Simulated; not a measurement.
# Bi2Ba2S8B2, LDA: a self-consistent calculation at fixed positions

Program: an electronic-structure code (development build), plane waves with its own PAW datasets. The cell is strained, with displaced atoms. It was generated, and needn't be a real material.

## Input

Lengths are in Å, energies in eV and positions fractional. Keys for the starting density, mixing and convergence are left out.

```yaml
crystal:
  lattice:
    - [-0.008846, 6.271814, 0.018054]
    - [7.386626, -3.146522, 0.187417]
    - [1.303619, -0.023558, -7.284221]
  atoms:
    - { symbol: Bi, position: [0.463042, 0.89826, 0.223336] }
    - { symbol: Bi, position: [0.591049, 0.099054, 0.721435] }
    - { symbol: Ba, position: [0.809093, 0.643253, 0.699608] }
    - { symbol: Ba, position: [0.180062, 0.381733, 0.307961] }
    - { symbol: S, position: [0.337362, 0.698929, 0.549276] }
    - { symbol: S, position: [0.666957, 0.345869, 0.428454] }
    - { symbol: S, position: [0.987427, 0.964788, 0.322559] }
    - { symbol: S, position: [0.067519, 0.086479, 0.711734] }
    - { symbol: S, position: [0.657409, 0.736663, 0.078573] }
    - { symbol: S, position: [0.885329, 0.280841, 0.925482] }
    - { symbol: S, position: [0.396622, 0.272387, 0.904629] }
    - { symbol: S, position: [0.111866, 0.745729, 0.069256] }
    - { symbol: B, position: [0.888281, 0.782142, 0.164252] }
    - { symbol: B, position: [0.071377, 0.197514, 0.849555] }
kpoints:
  mp_grid: { grid: [3, 3, 3], shift: [0.0, 0.5, 0.0] }
magnetization:
  spin_polarized: false
scf:
  occupations: { method: fermi_dirac }
  lower_state_search: "off"
hamiltonian:
  pseudopotentials: { kind: paw }
  xc: lda
basis:
  ecutwfc: 420
```

## Result

- Free energy: -42994.0076 eV per cell, -3071.0005 eV per atom (its zero depends on the PAW datasets)
- Energy extrapolated to zero smearing: -42994.0023 eV per cell
- Valence electrons: 104
- k-points at the start of the run: 14
- Spin: not polarised

Electrons near each atom are the smooth valence density's integral over a sphere (radii in Å: Bi 1.40, Ba 1.40, S 1.32, B 1.15). The spheres may overlap, only waves up to 11 Å⁻¹ are summed, and the values aren't ionic charges.

| Atom | Electrons |
|---|---|
| Bi 1 | 12.86 |
| Bi 2 | 12.76 |
| Ba 3 | 7.32 |
| Ba 4 | 7.33 |
| S 5 | 5.20 |
| S 6 | 5.20 |
| S 7 | 5.37 |
| S 8 | 5.96 |
| S 9 | 5.95 |
| S 10 | 5.66 |
| S 11 | 5.40 |
| S 12 | 5.68 |
| B 13 | 3.96 |
| B 14 | 4.17 |

Long-wave Fourier components of the smooth valence density, as the integral over the cell of the density times exp(-iG·r), in electrons:

| h k l | d, Å | Re | Im |
|---|---|---|---|
| 0 0 1 | 7.316 | 2.23 | 0.30 |
| 0 1 0 | 7.301 | 14.3 | 0.23 |
| 1 -1 0 | 5.767 | -9.06 | 2.43 |
| 1 0 0 | 5.759 | -7.45 | 4.12 |
| 0 1 1 | 5.605 | 20.1 | 2.79 |
| 0 1 -1 | 4.819 | -13.9 | 1.03 |
| 1 -1 -1 | 4.678 | -7.04 | -0.28 |
| 1 0 1 | 4.648 | -8.90 | 1.00 |
| 1 0 -1 | 4.412 | 13.2 | -0.47 |
| 1 -1 1 | 4.393 | 10.8 | -0.14 |
| 1 -2 0 | 3.849 | -10.4 | 2.37 |
| 1 1 0 | 3.842 | -7.74 | -0.50 |
| 0 0 2 | 3.658 | -19.0 | -3.59 |
| 0 2 0 | 3.651 | -10.4 | 0.90 |

This state isn't known to be the ground state.
